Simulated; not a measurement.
# TlFeO2, LDA with spin-orbit coupling: a self-consistent calculation at fixed positions

Program: an electronic-structure code (development build), plane waves with its own PAW datasets. The cell is a known structure type with other elements put in, then strained and with its atoms displaced. It was generated, and needn't be a real material.

## Input

Lengths are in Å, energies in eV and positions fractional. Keys for the starting density, mixing and convergence are left out.

```yaml
crystal:
  lattice:
    - [3.937257, 0.0407, -0.154583]
    - [0.0407, 4.115809, 0.120373]
    - [-0.133269, 0.103776, 3.440776]
  atoms:
    - { symbol: Tl, position: [0.497696, 0.486831, 0.511001] }
    - { symbol: Fe, position: [0.003393, 0.98948, 0.991422], spin: 4, spin_axis: [-0.03869, 0.03012, 0.9988] }
    - { symbol: O, position: [0.503525, 0.007746, 0.998075] }
    - { symbol: O, position: [0.009046, 0.490779, 0.987318] }
kpoints:
  mp_grid: { grid: [5, 5, 5], shift: [0.0, 0.0, 0.0] }
magnetization:
  noncollinear: true
  spin_orbit: true
scf:
  occupations: { method: fermi_dirac, width: 0.0115 }
hamiltonian:
  pseudopotentials: { kind: paw_fr }
  xc: lda
basis:
  ecutwfc: 420
```

## Result

- Free energy: -16708.3311 eV per cell, -4177.0828 eV per atom (its zero depends on the PAW datasets)
- Energy extrapolated to zero smearing: -16708.3304 eV per cell
- Valence electrons: 41
- k-points at the start of the run: 125
- Spin: spinor wavefunctions
- Total spin moment of the cell: about (-3.4, 0.5, 0.2) μB

Electrons near each atom are the smooth valence density's integral over a sphere (radii in Å: Tl 1.40, Fe 1.40, O 0.95). The spheres may overlap, only waves up to 11 Å⁻¹ are summed, and the values aren't ionic charges. The spin moments are the program's own, under a smooth weight round each atom that overlaps its neighbours', so an atom can show some of a neighbour's spin and they needn't add up to the total.

| Atom | Electrons | Spin moment (x, y, z), μB |
|---|---|---|
| Tl 1 | 11.21 | 0.00, 0.00, 0.00 |
| Fe 2 | 15.62 | -2.89, 0.40, 0.13 |
| O 3 | 5.55 | -0.41, 0.06, 0.02 |
| O 4 | 5.52 | -0.29, 0.04, 0.02 |

Long-wave Fourier components of the smooth valence density, as its integral over the cell times exp(-iG·r), in electrons:

| h k l | d, Å | Re | Im |
|---|---|---|---|
| 0 1 0 | 4.109 | 3.97 | -0.42 |
| 1 0 0 | 3.928 | 4.00 | -0.57 |
| 0 0 1 | 3.428 | 13.7 | 1.61 |
| 1 1 0 | 2.874 | 8.96 | 1.42 |
| 1 -1 0 | 2.806 | 8.78 | -1.01 |
| 0 1 1 | 2.715 | 16.7 | 0.65 |
| 1 0 -1 | 2.690 | 16.6 | -0.71 |
| 0 1 -1 | 2.557 | 15.9 | 0.82 |
| 1 0 1 | 2.487 | 15.5 | 0.16 |
| 1 -1 -1 | 2.284 | -2.40 | -0.71 |
| 1 1 -1 | 2.219 | -2.06 | -0.29 |
| 1 1 1 | 2.186 | -2.06 | 0.70 |
| 1 -1 1 | 2.075 | -1.57 | 0.26 |
| 0 2 0 | 2.055 | 18.6 | 1.86 |

This state isn't known to be the ground state.
